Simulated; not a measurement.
# ScK2Br6, PBEsol: a self-consistent calculation at fixed positions

Program: an electronic-structure code (development build), plane waves with its own PAW datasets. The cell is a known structure type with other elements put in, then strained and with its atoms displaced. It was generated, and needn't be a real material.

## Input

Lengths are in Å, energies in eV and positions fractional. Keys for the starting density, mixing and convergence are left out.

```yaml
crystal:
  lattice:
    - [-0.039519, 5.199712, 5.222415]
    - [5.51574, -0.070563, 5.25346]
    - [5.461044, 5.176061, -0.015867]
  atoms:
    - { symbol: Sc, position: [0.02551, 0.982135, 0.005262] }
    - { symbol: K, position: [0.25973, 0.240831, 0.251525] }
    - { symbol: K, position: [0.737639, 0.731086, 0.798262] }
    - { symbol: Br, position: [0.757417, 0.256099, 0.225172] }
    - { symbol: Br, position: [0.223299, 0.77672, 0.234636] }
    - { symbol: Br, position: [0.259478, 0.766509, 0.767707] }
    - { symbol: Br, position: [0.746341, 0.264221, 0.757272] }
    - { symbol: Br, position: [0.256274, 0.21347, 0.775079] }
    - { symbol: Br, position: [0.742764, 0.772894, 0.233989] }
kpoints:
  mp_grid: { grid: [3, 3, 3], shift: [0.5, 0.5, 0.5] }
magnetization:
  spin_polarized: false
scf:
  occupations: { method: fermi_dirac, width: 0.1215 }
  lower_state_search: "off"
hamiltonian:
  pseudopotentials: { kind: paw }
  xc: pbesol
basis:
  ecutwfc: 420
```

## Result

- Free energy: -21574.8209 eV per cell, -2397.2023 eV per atom (its zero depends on the PAW datasets)
- Energy extrapolated to zero smearing: -21574.6637 eV per cell
- Valence electrons: 71
- k-points at the start of the run: 14
- Spin: not polarised

Electrons near each atom are the smooth valence density's integral over a sphere (radii in Å: Sc 1.40, K 1.40, Br 1.40). The spheres may overlap, only waves up to 11 Å⁻¹ are summed, and the values aren't ionic charges.

| Atom | Electrons |
|---|---|
| Sc 1 | 9.99 |
| K 2 | 7.77 |
| K 3 | 7.78 |
| Br 4 | 6.02 |
| Br 5 | 6.22 |
| Br 6 | 6.10 |
| Br 7 | 5.98 |
| Br 8 | 6.11 |
| Br 9 | 6.04 |

Long-wave Fourier components of the smooth valence density, as its integral over the cell times exp(-iG·r), in electrons:

| h k l | d, Å | Re | Im |
|---|---|---|---|
| 0 1 0 | 6.204 | 11.7 | 0.99 |
| 1 0 0 | 6.155 | 8.33 | -1.36 |
| 0 0 1 | 6.122 | 15.2 | -0.62 |
| 1 1 1 | 6.095 | 11.8 | -0.90 |
| 0 1 1 | 5.508 | 5.66 | 1.25 |
| 1 1 0 | 5.246 | 5.47 | -3.95 |
| 1 0 1 | 5.222 | 5.32 | -1.47 |
| 1 -1 0 | 3.823 | 11.0 | -5.30 |
| 1 2 1 | 3.804 | 11.7 | 0.38 |
| 1 0 -1 | 3.793 | 10.9 | 1.89 |
| 1 1 2 | 3.757 | 11.2 | -3.00 |
| 0 1 -1 | 3.718 | 11.1 | 3.87 |
| 2 1 1 | 3.685 | 10.9 | -4.43 |
| 0 2 1 | 3.311 | 6.07 | 1.56 |

This state isn't known to be the ground state.
